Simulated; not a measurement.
# S8Sb2Cu6, PBEsol: a self-consistent calculation at fixed positions

Program: an electronic-structure code (development build), plane waves with its own PAW datasets. The cell matches entry 1541422 of the Crystallography Open Database, at 1.039 times its volume per atom.

## Input

Lengths are in Å, energies in eV and positions fractional. Keys for the starting density, mixing and convergence are left out.

```yaml
crystal:
  lattice:
    - [0.0, 5.43964931, 5.43964931]
    - [5.43964931, 0.0, 5.43964931]
    - [5.43964931, 5.43964931, 0.0]
  atoms:
    - { symbol: S, position: [0.125, 0.125, 0.125] }
    - { symbol: S, position: [0.375, 0.875, 0.875] }
    - { symbol: S, position: [0.125, 0.125, 0.625] }
    - { symbol: S, position: [0.875, 0.375, 0.875] }
    - { symbol: S, position: [0.625, 0.125, 0.125] }
    - { symbol: S, position: [0.875, 0.875, 0.875] }
    - { symbol: S, position: [0.125, 0.625, 0.125] }
    - { symbol: S, position: [0.875, 0.875, 0.375] }
    - { symbol: Sb, position: [0.25, 0.25, 0.25] }
    - { symbol: Sb, position: [0.75, 0.75, 0.75] }
    - { symbol: Cu, position: [0.5, 0.0, 0.0] }
    - { symbol: Cu, position: [0.5, 0.0, 0.5] }
    - { symbol: Cu, position: [0.0, 0.5, 0.5] }
    - { symbol: Cu, position: [0.0, 0.5, 0.0] }
    - { symbol: Cu, position: [0.5, 0.5, 0.0] }
    - { symbol: Cu, position: [0.0, 0.0, 0.5] }
kpoints:
  mp_grid: { grid: [3, 3, 3], shift: [0.0, 0.0, 0.0] }
magnetization:
  spin_polarized: false
scf:
  occupations: { method: fermi_dirac }
  lower_state_search: "off"
hamiltonian:
  pseudopotentials: { kind: paw }
  xc: pbesol
basis:
  ecutwfc: 420
```

## Result

- Free energy: -59419.4388 eV per cell, -3713.7149 eV per atom (its zero depends on the PAW datasets)
- Energy extrapolated to zero smearing: -59419.3212 eV per cell
- Valence electrons: 192
- k-points at the start of the run: 4
- Spin: not polarised

Electrons near each atom are the smooth valence density's integral over a sphere (radii in Å: S 1.32, Sb 1.40, Cu 1.40). The spheres may overlap, only waves up to 11 Å⁻¹ are summed, and the values aren't ionic charges.

| Atom | Electrons |
|---|---|
| S 1 | 5.50 |
| S 2 | 5.50 |
| S 3 | 5.50 |
| S 4 | 5.50 |
| S 5 | 5.50 |
| S 6 | 5.50 |
| S 7 | 5.50 |
| S 8 | 5.50 |
| Sb 9 | 13.68 |
| Sb 10 | 13.68 |
| Cu 11 | 18.78 |
| Cu 12 | 18.78 |
| Cu 13 | 18.78 |
| Cu 14 | 18.78 |
| Cu 15 | 18.78 |
| Cu 16 | 18.78 |

Long-wave Fourier components of the smooth valence density, as its integral over the cell times exp(-iG·r), in electrons:

| h k l | d, Å | Re | Im |
|---|---|---|---|
| 0 0 1 | 6.281 | 14.0 | 0.00 |
| 0 1 0 | 6.281 | 14.0 | 0.00 |
| 1 0 0 | 6.281 | 14.0 | 0.00 |
| 1 1 1 | 6.281 | 14.0 | 0.00 |
| 0 1 1 | 5.440 | -59.4 | 0.00 |
| 1 0 1 | 5.440 | -59.4 | 0.00 |
| 1 1 0 | 5.440 | -59.4 | 0.00 |
| 1 2 1 | 3.846 | -11.0 | 0.00 |
| 2 1 1 | 3.846 | -11.0 | 0.00 |
| 0 1 -1 | 3.846 | -11.0 | 0.00 |
| 1 0 -1 | 3.846 | -11.0 | 0.00 |
| 1 1 2 | 3.846 | -11.0 | 0.00 |
| 1 -1 0 | 3.846 | -11.0 | 0.00 |
| 0 1 2 | 3.280 | -8.52 | 0.00 |

This state isn't known to be the ground state.
